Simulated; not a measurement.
# Pd5Pr, PBE +U: a self-consistent calculation at fixed positions

Program: an electronic-structure code (development build), plane waves with its own PAW datasets. The cell is a known structure type with other elements put in, then strained and with its atoms displaced. It was generated, and needn't be a real material.

## Input

Lengths are in Å, energies in eV and positions fractional. Keys for the starting density, mixing and convergence are left out.

```yaml
crystal:
  lattice:
    - [0.059057, 3.787406, 3.652997]
    - [3.662907, 0.113325, 3.598729]
    - [3.739317, 3.809548, 0.036915]
  atoms:
    - { symbol: Pd, position: [0.638722, 0.618973, 0.625402], spin: 1.0 }
    - { symbol: Pd, position: [0.126097, 0.616469, 0.637339], spin: -1.0 }
    - { symbol: Pd, position: [0.629291, 0.632063, 0.128052], spin: 1.0 }
    - { symbol: Pd, position: [0.615751, 0.125179, 0.623775], spin: -1.0 }
    - { symbol: Pd, position: [0.2445, 0.243598, 0.240322], spin: 1.0 }
    - { symbol: Pr, position: [0.990935, 0.994007, 0.017277], spin: -2.0 }
kpoints:
  mp_grid: { grid: [4, 4, 4], shift: [0.5, 0.0, 0.0] }
magnetization:
  spin_polarized: true
scf:
  occupations: { method: fermi_dirac, width: 0.0313 }
hamiltonian:
  pseudopotentials: { kind: paw }
  xc: pbe
  hubbard:
    projectors: all-electron-ortho-atomic
    sites: [{ species: Pr, l: f, u_eff: 6.95 }]
basis:
  ecutwfc: 420
```

## Result

- Free energy: -41800.3842 eV per cell, -6966.7307 eV per atom (its zero depends on the PAW datasets)
- Energy extrapolated to zero smearing: -41800.3782 eV per cell
- Valence electrons: 103
- k-points at the start of the run: 32
- Spin: collinear
- Total spin moment of the cell: about -2.1 μB

Electrons near each atom are the smooth valence density's integral over a sphere (radii in Å: Pd 1.40, Pr 1.40). The spheres may overlap, only waves up to 11 Å⁻¹ are summed, and the values aren't ionic charges. The spin moments are the program's own, from other spheres that don't overlap.

| Atom | Electrons | Spin moment, μB |
|---|---|---|
| Pd 1 | 17.54 | 0.01 |
| Pd 2 | 17.57 | 0.01 |
| Pd 3 | 17.57 | 0.01 |
| Pd 4 | 17.60 | 0.01 |
| Pd 5 | 17.20 | 0.00 |
| Pr 6 | 10.47 | -1.99 |

Eigenvalues of the Hubbard occupation matrices (spin up; spin down):

- Pr 6 4f: 0.01 0.01 0.01 0.01 0.01 0.01 0.01; 0.01 0.01 0.01 0.01 0.01 1.00 1.00

Long-wave Fourier components of the smooth valence density, as its integral over the cell times exp(-iG·r), in electrons:

| h k l | d, Å | Re | Im |
|---|---|---|---|
| 1 1 1 | 4.319 | -14.0 | -6.07 |
| 0 0 1 | 4.262 | -10.7 | 5.54 |
| 1 0 0 | 4.231 | -11.0 | 6.80 |
| 0 1 0 | 4.148 | -11.9 | 5.62 |
| 1 0 1 | 3.739 | -4.75 | -1.66 |
| 0 1 1 | 3.670 | -5.29 | -1.87 |
| 1 1 0 | 3.607 | -9.22 | -0.33 |
| 1 1 2 | 2.668 | 14.8 | 2.84 |
| 2 1 1 | 2.629 | 14.6 | 3.82 |
| 1 0 -1 | 2.579 | 14.4 | -0.53 |
| 1 -1 0 | 2.572 | 14.4 | -1.04 |
| 1 2 1 | 2.565 | 14.1 | 0.24 |
| 0 1 -1 | 2.564 | 14.2 | 2.49 |
| 2 1 2 | 2.281 | 14.6 | -24.5 |

This state isn't known to be the ground state. An open f shell has many self-consistent states, and a run often ends in a higher one.
